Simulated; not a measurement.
# Yb2Br4, a composed functional: a self-consistent calculation at fixed positions

Program: an electronic-structure code (development build), plane waves with its own PAW datasets. The cell is a crystal's, with a point defect. It was generated, and needn't be a real material.

## Input

Lengths are in Å, energies in eV and positions fractional. Keys for the starting density, mixing and convergence are left out.

```yaml
crystal:
  lattice:
    - [6.512589, 0.00437, 0.000225]
    - [0.004567, 6.796031, 0.002847]
    - [0.000148, 0.001796, 4.296075]
  atoms:
    - { symbol: Yb, position: [0.99701, 0.997325, 0.984624] }
    - { symbol: Br, position: [0.509857, 0.503743, 0.483303] }
    - { symbol: Br, position: [0.266057, 0.344946, 0.994648] }
    - { symbol: Yb, position: [0.734482, 0.650707, 0.982948] }
    - { symbol: Br, position: [0.758855, 0.161946, 0.506789] }
    - { symbol: Br, position: [0.238156, 0.836889, 0.509121] }
kpoints:
  mp_grid: { grid: [3, 3, 4], shift: [0.0, 0.5, 0.5] }
magnetization:
  spin_polarized: false
scf:
  occupations: { method: fermi_dirac }
  lower_state_search: "off"
hamiltonian:
  pseudopotentials: { kind: paw }
  xc: { exchange: rpw86, correlation: pbe }
basis:
  ecutwfc: 420
```

## Result

- Free energy: -39005.3179 eV per cell, -6500.8863 eV per atom (its zero depends on the PAW datasets)
- Energy extrapolated to zero smearing: -39005.2651 eV per cell
- Valence electrons: 76
- k-points at the start of the run: 18
- Spin: not polarised

Electrons near each atom are the smooth valence density's integral over a sphere (radii in Å: Yb 1.40, Br 1.40). The spheres may overlap, only waves up to 11 Å⁻¹ are summed, and the values aren't ionic charges.

| Atom | Electrons |
|---|---|
| Yb 1 | 22.07 |
| Br 2 | 6.21 |
| Br 3 | 6.08 |
| Yb 4 | 22.04 |
| Br 5 | 6.11 |
| Br 6 | 6.12 |

Long-wave Fourier components of the smooth valence density, as the integral over the cell of the density times exp(-iG·r), in electrons:

| h k l | d, Å | Re | Im |
|---|---|---|---|
| 0 1 0 | 6.796 | 6.05 | 13.1 |
| 1 0 0 | 6.513 | 13.9 | 16.3 |
| 1 1 0 | 4.705 | 14.8 | -9.57 |
| 1 -1 0 | 4.699 | 38.5 | -7.82 |
| 0 0 1 | 4.296 | 29.2 | 4.09 |
| 0 1 1 | 3.633 | 3.57 | 12.8 |
| 0 1 -1 | 3.630 | 6.64 | 10.4 |
| 1 0 1 | 3.586 | 17.3 | 16.1 |
| 1 0 -1 | 3.586 | 20.8 | 12.1 |
| 0 2 0 | 3.398 | 11.0 | -13.1 |
| 2 0 0 | 3.256 | -6.27 | -2.78 |
| 1 1 1 | 3.174 | -5.99 | -7.98 |
| 1 1 -1 | 3.172 | -8.04 | -8.28 |
| 1 -1 -1 | 3.171 | 35.4 | -9.54 |

This state isn't known to be the ground state.
